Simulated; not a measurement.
# Th2Pb2, a composed functional: a self-consistent calculation at fixed positions

Program: an electronic-structure code (development build), plane waves with its own PAW datasets. The cell is strained, with displaced atoms. It was generated, and needn't be a real material.

## Input

Lengths are in Å, energies in eV and positions fractional. Keys for the starting density, mixing and convergence are left out.

```yaml
crystal:
  lattice:
    - [4.504643, -0.002867, -5.573223]
    - [-0.010952, 4.546637, -0.00651]
    - [4.506259, -0.019036, 5.574525]
  atoms:
    - { symbol: Th, position: [0.977291, 0.495329, 0.473795] }
    - { symbol: Th, position: [0.510038, 0.540277, 0.966897] }
    - { symbol: Pb, position: [0.019843, 0.038467, 0.003868] }
    - { symbol: Pb, position: [0.489768, 0.971582, 0.473512] }
kpoints:
  mp_grid: { grid: [2, 3, 2], shift: [0, 0, 0] }
magnetization:
  spin_polarized: false
scf:
  occupations: { method: fermi_dirac }
hamiltonian:
  pseudopotentials: { kind: paw }
  xc: { exchange: pbe, correlation: pbe, exx: { coeff: 0.171 } }
basis:
  ecutwfc: 420
```

## Result

The hybrid ran on the mesh above. Its free energy and density were then corrected to a 3×4×3 mesh, by adding the change that a PBE run showed between the two meshes.

- Free energy: -50273.9597 eV per cell, -12568.4899 eV per atom (its zero depends on the PAW datasets)
- Valence electrons: 52
- k-points at the start of the run: 8
- Spin: not polarised

Electrons near each atom are the smooth valence density's integral over a sphere (radii in Å: Th 1.40, Pb 1.40). The spheres may overlap, only waves up to 11 Å⁻¹ are summed, and the values aren't ionic charges.

| Atom | Electrons |
|---|---|
| Th 1 | 8.20 |
| Th 2 | 8.20 |
| Pb 3 | 11.83 |
| Pb 4 | 11.83 |

Long-wave Fourier components of the smooth valence density, as its integral over the cell times exp(-iG·r), in electrons:

| h k l | d, Å | Re | Im |
|---|---|---|---|
| 0 0 1 | 7.009 | 0.09 | -1.96 |
| 1 0 0 | 7.007 | -0.15 | -0.38 |
| 1 0 -1 | 5.574 | 6.82 | 0.05 |
| 0 1 0 | 4.547 | 7.12 | 0.85 |
| 1 0 1 | 4.505 | 7.46 | -2.16 |
| 0 1 -1 | 3.824 | 0.30 | -0.47 |
| 1 -1 0 | 3.817 | -0.06 | 2.52 |
| 1 1 0 | 3.811 | -0.54 | -8.12 |
| 0 1 1 | 3.805 | 0.11 | -4.21 |
| 1 1 -1 | 3.528 | 25.7 | -4.62 |
| 1 -1 -1 | 3.518 | 26.3 | -1.50 |
| 0 0 2 | 3.504 | 25.5 | 5.87 |
| 2 0 0 | 3.503 | 26.1 | -0.27 |
| 1 0 -2 | 3.436 | 0.71 | 2.84 |

This state isn't known to be the ground state.
